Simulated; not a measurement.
# S8Y4Cu4, r2SCAN: a self-consistent calculation at fixed positions

Program: an electronic-structure code (development build), plane waves with its own PAW datasets. The cell is a known structure type with other elements put in, at an estimated volume. It was generated, and needn't be a real material.

## Input

Lengths are in Å, energies in eV and positions fractional. Keys for the starting density, mixing and convergence are left out.

```yaml
crystal:
  lattice:
    - [13.443794, 0.0, 0.0]
    - [0.0, 3.985141, 0.0]
    - [0.0, 0.0, 6.283037]
  atoms:
    - { symbol: S, position: [0.2935, 0.25, 0.2308] }
    - { symbol: S, position: [0.2065, 0.75, 0.7308] }
    - { symbol: S, position: [0.7935, 0.25, 0.2692] }
    - { symbol: S, position: [0.7065, 0.75, 0.7692] }
    - { symbol: S, position: [0.4622, 0.25, 0.759] }
    - { symbol: S, position: [0.0378, 0.75, 0.259] }
    - { symbol: S, position: [0.9622, 0.25, 0.741] }
    - { symbol: S, position: [0.5378, 0.75, 0.241] }
    - { symbol: "Y", position: [0.13466, 0.25, 0.49264] }
    - { symbol: "Y", position: [0.36534, 0.75, 0.99264] }
    - { symbol: "Y", position: [0.63466, 0.25, 0.00736] }
    - { symbol: "Y", position: [0.86534, 0.75, 0.50736] }
    - { symbol: Cu, position: [0.4478, 0.25, 0.3885] }
    - { symbol: Cu, position: [0.0522, 0.75, 0.8885] }
    - { symbol: Cu, position: [0.9478, 0.25, 0.1115] }
    - { symbol: Cu, position: [0.5522, 0.75, 0.6115] }
kpoints:
  mp_grid: { grid: [2, 5, 3], shift: [0.0, 0.0, 0.0] }
magnetization:
  spin_polarized: false
scf:
  occupations: { method: fermi_dirac, width: 0.03 }
  lower_state_search: "off"
hamiltonian:
  pseudopotentials: { kind: paw }
  xc: r2scan
basis:
  ecutwfc: 500
```

## Result

- Free energy: -49236.0068 eV per cell, -3077.2504 eV per atom (its zero depends on the PAW datasets)
- Energy extrapolated to zero smearing: -49236.0068 eV per cell
- Valence electrons: 168
- k-points at the start of the run: 12
- Spin: not polarised

Electrons near each atom are the smooth valence density's integral over a sphere (radii in Å: S 1.32, Y 1.40, Cu 1.40). The spheres may overlap, only waves up to 11 Å⁻¹ are summed, and the values aren't ionic charges.

| Atom | Electrons |
|---|---|
| S 1 | 5.49 |
| S 2 | 5.49 |
| S 3 | 5.49 |
| S 4 | 5.49 |
| S 5 | 5.50 |
| S 6 | 5.50 |
| S 7 | 5.50 |
| S 8 | 5.50 |
| Y 9 | 8.81 |
| Y 10 | 8.81 |
| Y 11 | 8.81 |
| Y 12 | 8.81 |
| Cu 13 | 18.56 |
| Cu 14 | 18.56 |
| Cu 15 | 18.56 |
| Cu 16 | 18.56 |

Long-wave Fourier components of the smooth valence density, as its integral over the cell times exp(-iG·r), in electrons:

| h k l | d, Å | Re | Im |
|---|---|---|---|
| 2 0 0 | 6.722 | 52.7 | 0.00 |
| 1 0 1 | 5.692 | 26.4 | 0.00 |
| 1 0 -1 | 5.692 | 26.4 | 0.00 |
| 2 0 1 | 4.590 | 26.2 | 0.00 |
| 2 0 -1 | 4.590 | -26.2 | 0.00 |
| 3 0 1 | 3.648 | 47.8 | 0.00 |
| 3 0 -1 | 3.648 | 47.8 | 0.00 |
| 2 1 0 | 3.428 | 26.7 | 0.00 |
| 2 -1 0 | 3.428 | -26.7 | 0.00 |
| 0 1 1 | 3.365 | -40.4 | 0.00 |
| 0 1 -1 | 3.365 | 40.4 | 0.00 |
| 4 0 0 | 3.361 | 6.07 | 0.00 |
| 1 1 1 | 3.265 | 30.2 | 0.00 |
| 1 1 -1 | 3.265 | 30.2 | 0.00 |

This state isn't known to be the ground state.
